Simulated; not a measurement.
# HoS2, r2SCAN: a self-consistent calculation at fixed positions

Program: an electronic-structure code (development build), plane waves with its own PAW datasets. The system is an isolated atom, molecule or cluster in a periodic box.

## Input

Lengths are in Å, energies in eV and positions fractional. Keys for the starting density, mixing and convergence are left out.

```yaml
crystal:
  lattice:
    - [15.261023, 0.0, 0.0]
    - [0.0, 15.261023, 0.0]
    - [0.0, 0.0, 15.261023]
  atoms:
    - { symbol: Ho, position: [0.5, 0.5, 0.5] }
    - { symbol: S, position: [0.5, 0.352693644, 0.63050759] }
    - { symbol: S, position: [0.372428751, 0.573653178, 0.63050759] }
kpoints:
  mp_grid: { grid: [1, 1, 1], shift: [0.0, 0.0, 0.0] }
magnetization:
  spin_polarized: false
scf:
  occupations: { method: fermi_dirac }
  lower_state_search: standard
hamiltonian:
  pseudopotentials: { kind: paw }
  xc: r2scan
basis:
  ecutwfc: 500
```

## Result

- Free energy: -13136.1965 eV per cell, -4378.7322 eV per atom (its zero depends on the PAW datasets)
- Energy extrapolated to zero smearing: -13135.9041 eV per cell
- Valence electrons: 33
- k-points at the start of the run: 1
- Spin: not polarised

Electrons near each atom are the smooth valence density's integral over a sphere (radii in Å: Ho 1.40, S 1.32). The spheres may overlap, only waves up to 11 Å⁻¹ are summed, and the values aren't ionic charges.

| Atom | Electrons |
|---|---|
| Ho 1 | 18.75 |
| S 2 | 4.92 |
| S 3 | 4.92 |

Long-wave Fourier components of the smooth valence density, as its integral over the cell times exp(-iG·r), in electrons:

| h k l | d, Å | Re | Im |
|---|---|---|---|
| 0 0 1 | 15.261 | -28.2 | 9.22 |
| 0 1 0 | 15.261 | -29.0 | -2.23 |
| 1 0 0 | 15.261 | -30.3 | -4.53 |
| 0 1 1 | 10.791 | 27.0 | -5.20 |
| 0 1 -1 | 10.791 | 23.9 | 8.18 |
| 1 0 1 | 10.791 | 29.5 | -4.53 |
| 1 0 -1 | 10.791 | 23.2 | 10.6 |
| 1 1 0 | 10.791 | 28.7 | 6.85 |
| 1 -1 0 | 10.791 | 24.7 | 0.96 |
| 1 1 1 | 8.811 | -29.9 | 2.07 |
| 1 1 -1 | 8.811 | -20.4 | -11.2 |
| 1 -1 1 | 8.811 | -23.2 | 3.31 |
| 1 -1 -1 | 8.811 | -21.9 | -4.59 |
| 0 0 2 | 7.630 | 18.1 | -11.3 |

This state isn't known to be the ground state.
